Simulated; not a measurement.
# Au2Tl2Cl8, r2SCAN: a self-consistent calculation at fixed positions

Program: an electronic-structure code (development build), plane waves with its own PAW datasets. The cell is a crystal's, with a point defect. It was generated, and needn't be a real material. It carries a charge of +1 e.

## Input

Lengths are in Å, energies in eV and positions fractional. Keys for the starting density, mixing and convergence are left out.

```yaml
crystal:
  lattice:
    - [0.073966, 5.820214, -0.045022]
    - [6.238302, -2.832027, -0.057531]
    - [2.192536, 0.098913, -9.655322]
  atoms:
    - { symbol: Au, position: [0.99659, 0.507495, 0.49065] }
    - { symbol: Au, position: [0.476178, 0.479502, 0.002262] }
    - { symbol: Tl, position: [0.22569, 0.001325, 0.742612] }
    - { symbol: Cl, position: [0.787004, 0.020872, 0.241758] }
    - { symbol: Cl, position: [0.793077, 0.126301, 0.572775] }
    - { symbol: Cl, position: [0.678156, 0.871638, 0.933005] }
    - { symbol: Cl, position: [0.199507, 0.859171, 0.429361] }
    - { symbol: Tl, position: [0.31965, 0.129116, 0.065376] }
    - { symbol: Cl, position: [0.713893, 0.540722, 0.651378] }
    - { symbol: Cl, position: [0.176312, 0.460912, 0.86426] }
    - { symbol: Cl, position: [0.27485, 0.461827, 0.355828] }
    - { symbol: Cl, position: [0.813519, 0.534169, 0.163531] }
kpoints:
  mp_grid: { grid: [4, 3, 2], shift: [0.5, 0.0, 0.0] }
magnetization:
  spin_polarized: false
scf:
  occupations: { method: gaussian, width: 0.056 }
  lower_state_search: "off"
hamiltonian:
  pseudopotentials: { kind: paw }
  xc: r2scan
total_charge: 1
basis:
  ecutwfc: 500
```

## Result

- Free energy: -57918.1439 eV per cell, -4826.5120 eV per atom (its zero depends on the PAW datasets)
- Energy extrapolated to zero smearing: -57918.1307 eV per cell
- Valence electrons: 119
- k-points at the start of the run: 12
- Spin: not polarised

Electrons near each atom are the smooth valence density's integral over a sphere (radii in Å: Au 1.40, Tl 1.40, Cl 1.28). The spheres may overlap, only waves up to 11 Å⁻¹ are summed, and the values aren't ionic charges.

| Atom | Electrons |
|---|---|
| Au 1 | 18.04 |
| Au 2 | 18.24 |
| Tl 3 | 11.04 |
| Cl 4 | 5.92 |
| Cl 5 | 6.13 |
| Cl 6 | 6.12 |
| Cl 7 | 6.26 |
| Tl 8 | 11.47 |
| Cl 9 | 6.14 |
| Cl 10 | 6.23 |
| Cl 11 | 6.17 |
| Cl 12 | 6.03 |

Long-wave Fourier components of the smooth valence density, as the integral over the cell of the density times exp(-iG·r), in electrons:

| h k l | d, Å | Re | Im |
|---|---|---|---|
| 0 0 1 | 9.626 | 4.67 | 1.55 |
| 0 1 0 | 6.101 | -20.0 | -5.43 |
| 0 1 1 | 5.802 | 1.43 | -1.34 |
| 1 0 0 | 5.295 | 2.03 | -10.4 |
| 1 -1 0 | 5.209 | 4.68 | -8.84 |
| 1 0 1 | 4.883 | -31.0 | -6.19 |
| 0 0 2 | 4.813 | 26.1 | -2.59 |
| 1 -1 -1 | 4.757 | 31.6 | -2.71 |
| 0 1 -1 | 4.682 | 4.55 | -11.2 |
| 1 0 -1 | 4.430 | -38.1 | -5.61 |
| 1 -1 1 | 4.424 | 39.6 | 0.18 |
| 0 1 2 | 4.298 | -35.9 | -8.32 |
| 1 0 2 | 3.785 | 9.05 | 1.58 |
| 1 -1 -2 | 3.698 | 16.8 | 6.17 |

This state isn't known to be the ground state.
